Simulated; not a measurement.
# Ca4B4, a composed functional: a self-consistent calculation at fixed positions

Program: an electronic-structure code (development build), plane waves with its own PAW datasets. The cell is a known structure type with other elements put in, then strained and with its atoms displaced. It was generated, and needn't be a real material.

## Input

Lengths are in Å, energies in eV and positions fractional. Keys for the starting density, mixing and convergence are left out.

```yaml
crystal:
  lattice:
    - [3.971378, -0.038314, -0.02869]
    - [2.042847, -5.989891, -0.040104]
    - [0.042802, -0.025759, -5.964119]
  atoms:
    - { symbol: Ca, position: [0.44924, 0.104606, 0.7562] }
    - { symbol: Ca, position: [0.55457, 0.887981, 0.254495] }
    - { symbol: B, position: [0.09818, 0.812697, 0.937281] }
    - { symbol: B, position: [0.904826, 0.19609, 0.444625] }
    - { symbol: B, position: [0.902567, 0.190362, 0.05797] }
    - { symbol: B, position: [0.09311, 0.801926, 0.558212] }
    - { symbol: Ca, position: [0.729237, 0.548475, 0.747009] }
    - { symbol: Ca, position: [0.28861, 0.453518, 0.244733] }
kpoints:
  mp_grid: { grid: [5, 3, 3], shift: [0.0, 0.0, 0.0] }
magnetization:
  spin_polarized: false
scf:
  occupations: { method: fermi_dirac }
  lower_state_search: "off"
hamiltonian:
  pseudopotentials: { kind: paw }
  xc: { exchange: { slater: 0.27, rpbe: 0.73 }, correlation: lda }
basis:
  ecutwfc: 420
```

## Result

- Free energy: -7921.9795 eV per cell, -990.2474 eV per atom (its zero depends on the PAW datasets)
- Energy extrapolated to zero smearing: -7921.8463 eV per cell
- Valence electrons: 52
- k-points at the start of the run: 23
- Spin: not polarised

Electrons near each atom are the smooth valence density's integral over a sphere (radii in Å: Ca 1.40, B 1.15). The spheres may overlap, only waves up to 11 Å⁻¹ are summed, and the values aren't ionic charges.

| Atom | Electrons |
|---|---|
| Ca 1 | 8.60 |
| Ca 2 | 8.59 |
| B 3 | 2.45 |
| B 4 | 2.42 |
| B 5 | 2.44 |
| B 6 | 2.45 |
| Ca 7 | 8.58 |
| Ca 8 | 8.58 |

Long-wave Fourier components of the smooth valence density, as its integral over the cell times exp(-iG·r), in electrons:

| h k l | d, Å | Re | Im |
|---|---|---|---|
| 0 1 0 | 5.970 | 0.65 | 0.40 |
| 0 0 1 | 5.963 | 0.16 | 0.12 |
| 0 1 1 | 4.237 | 2.08 | -0.18 |
| 0 1 -1 | 4.201 | -1.75 | -0.72 |
| 1 1 0 | 3.789 | -7.73 | -0.04 |
| 1 0 0 | 3.746 | -8.76 | 0.31 |
| 1 1 1 | 3.222 | 6.72 | -0.36 |
| 1 0 1 | 3.188 | -6.87 | 0.23 |
| 1 1 -1 | 3.175 | -6.54 | 1.09 |
| 1 0 -1 | 3.157 | 6.51 | -1.10 |
| 0 2 0 | 2.985 | 7.15 | 0.02 |
| 0 0 2 | 2.982 | -18.1 | 0.19 |
| 1 2 0 | 2.838 | -2.80 | -0.49 |
| 1 -1 0 | 2.784 | -2.15 | -0.08 |

This state isn't known to be the ground state.
